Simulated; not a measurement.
# Pr4Pd4Sn4Li4Se8Ga4, a composed functional: a self-consistent calculation at fixed positions

Program: an electronic-structure code (development build), plane waves with its own PAW datasets. The cell is a stack of two films. It was generated, and needn't be a real material.

## Input

Lengths are in Å, energies in eV and positions fractional. Keys for the starting density, mixing and convergence are left out.

```yaml
crystal:
  lattice:
    - [7.027706, -4.0e-05, 0.002348]
    - [-4.5e-05, 7.97508, -0.003915]
    - [0.003851, -0.005666, 11.533769]
  atoms:
    - { symbol: Pr, position: [0.816757, 0.611907, 0.299467] }
    - { symbol: Pr, position: [0.312906, 0.124194, 0.10783] }
    - { symbol: Pr, position: [0.309506, 0.715243, 0.295354] }
    - { symbol: Pr, position: [0.788444, 0.210255, 0.113763] }
    - { symbol: Pd, position: [0.621825, 0.00763, 0.300063] }
    - { symbol: Pd, position: [0.478779, 0.50832, 0.106988] }
    - { symbol: Pd, position: [0.110845, 0.324137, 0.312748] }
    - { symbol: Pd, position: [0.987919, 0.820685, 0.093978] }
    - { symbol: Sn, position: [0.501219, 0.325256, 0.310477] }
    - { symbol: Sn, position: [0.612826, 0.832645, 0.101891] }
    - { symbol: Sn, position: [0.010911, 0.003108, 0.310625] }
    - { symbol: Sn, position: [0.120976, 0.504336, 0.110511] }
    - { symbol: Li, position: [0.977206, 0.473477, 0.855374] }
    - { symbol: Li, position: [0.163741, 0.717963, 0.593521] }
    - { symbol: Li, position: [0.653369, 0.966042, 0.589328] }
    - { symbol: Li, position: [0.494092, 0.223376, 0.855695] }
    - { symbol: Se, position: [0.475983, 0.230583, 0.523392] }
    - { symbol: Se, position: [0.683581, 0.965797, 0.798695] }
    - { symbol: Se, position: [0.161356, 0.730573, 0.799542] }
    - { symbol: Se, position: [0.986871, 0.458438, 0.529515] }
    - { symbol: Se, position: [0.64748, 0.483781, 0.785876] }
    - { symbol: Se, position: [0.504075, 0.709946, 0.521063] }
    - { symbol: Se, position: [0.984355, 0.967018, 0.519251] }
    - { symbol: Se, position: [0.130613, 0.21749, 0.788425] }
    - { symbol: Ga, position: [0.646833, 0.477453, 0.5949] }
    - { symbol: Ga, position: [0.501728, 0.709649, 0.86912] }
    - { symbol: Ga, position: [0.002203, 0.975174, 0.854441] }
    - { symbol: Ga, position: [0.141257, 0.21793, 0.594201] }
kpoints:
  mp_grid: { grid: [3, 3, 2], shift: [0.0, 0.5, 0.5] }
magnetization:
  spin_polarized: false
scf:
  occupations: { method: fermi_dirac }
  lower_state_search: "off"
hamiltonian:
  pseudopotentials: { kind: paw }
  xc: { exchange: pbe, correlation: vwn5 }
basis:
  ecutwfc: 420
```

## Result

- Free energy: -140613.5658 eV per cell, -5021.9131 eV per atom (its zero depends on the PAW datasets)
- Energy extrapolated to zero smearing: -140612.5928 eV per cell
- Valence electrons: 372
- k-points at the start of the run: 9
- Spin: not polarised

Electrons near each atom are the smooth valence density's integral over a sphere (radii in Å: Pr 1.40, Pd 1.40, Sn 1.40, Li 1.40, Se 1.40, Ga 1.40). The spheres may overlap, only waves up to 11 Å⁻¹ are summed, and the values aren't ionic charges.

| Atom | Electrons |
|---|---|
| Pr 1 | 10.51 |
| Pr 2 | 10.50 |
| Pr 3 | 10.54 |
| Pr 4 | 10.51 |
| Pd 5 | 17.39 |
| Pd 6 | 17.41 |
| Pd 7 | 17.37 |
| Pd 8 | 17.32 |
| Sn 9 | 12.51 |
| Sn 10 | 12.46 |
| Sn 11 | 12.54 |
| Sn 12 | 12.52 |
| Li 13 | 2.82 |
| Li 14 | 2.95 |
| Li 15 | 2.95 |
| Li 16 | 2.71 |
| Se 17 | 15.20 |
| Se 18 | 15.21 |
| Se 19 | 15.19 |
| Se 20 | 15.21 |
| Se 21 | 15.38 |
| Se 22 | 15.24 |
| Se 23 | 15.24 |
| Se 24 | 15.35 |
| Ga 25 | 12.42 |
| Ga 26 | 12.05 |
| Ga 27 | 12.31 |
| Ga 28 | 12.33 |

Long-wave Fourier components of the smooth valence density, as its integral over the cell times exp(-iG·r), in electrons:

| h k l | d, Å | Re | Im |
|---|---|---|---|
| 0 0 1 | 11.534 | -12.0 | -23.8 |
| 0 1 0 | 7.975 | -1.54 | 0.54 |
| 1 0 0 | 7.028 | 2.51 | 2.21 |
| 0 1 -1 | 6.563 | 14.2 | 31.7 |
| 0 1 1 | 6.557 | 0.21 | 31.2 |
| 1 0 1 | 6.003 | -5.09 | 4.47 |
| 1 0 -1 | 6.000 | 0.59 | -5.54 |
| 0 0 2 | 5.767 | -28.0 | -10.5 |
| 1 -1 0 | 5.273 | 46.5 | 21.9 |
| 1 1 0 | 5.273 | 11.1 | 1.99 |
| 1 -1 1 | 4.797 | 7.66 | 16.9 |
| 1 1 -1 | 4.796 | -19.9 | 0.68 |
| 1 1 1 | 4.795 | 44.1 | 34.3 |
| 1 -1 -1 | 4.793 | -7.73 | -3.05 |

This state isn't known to be the ground state.
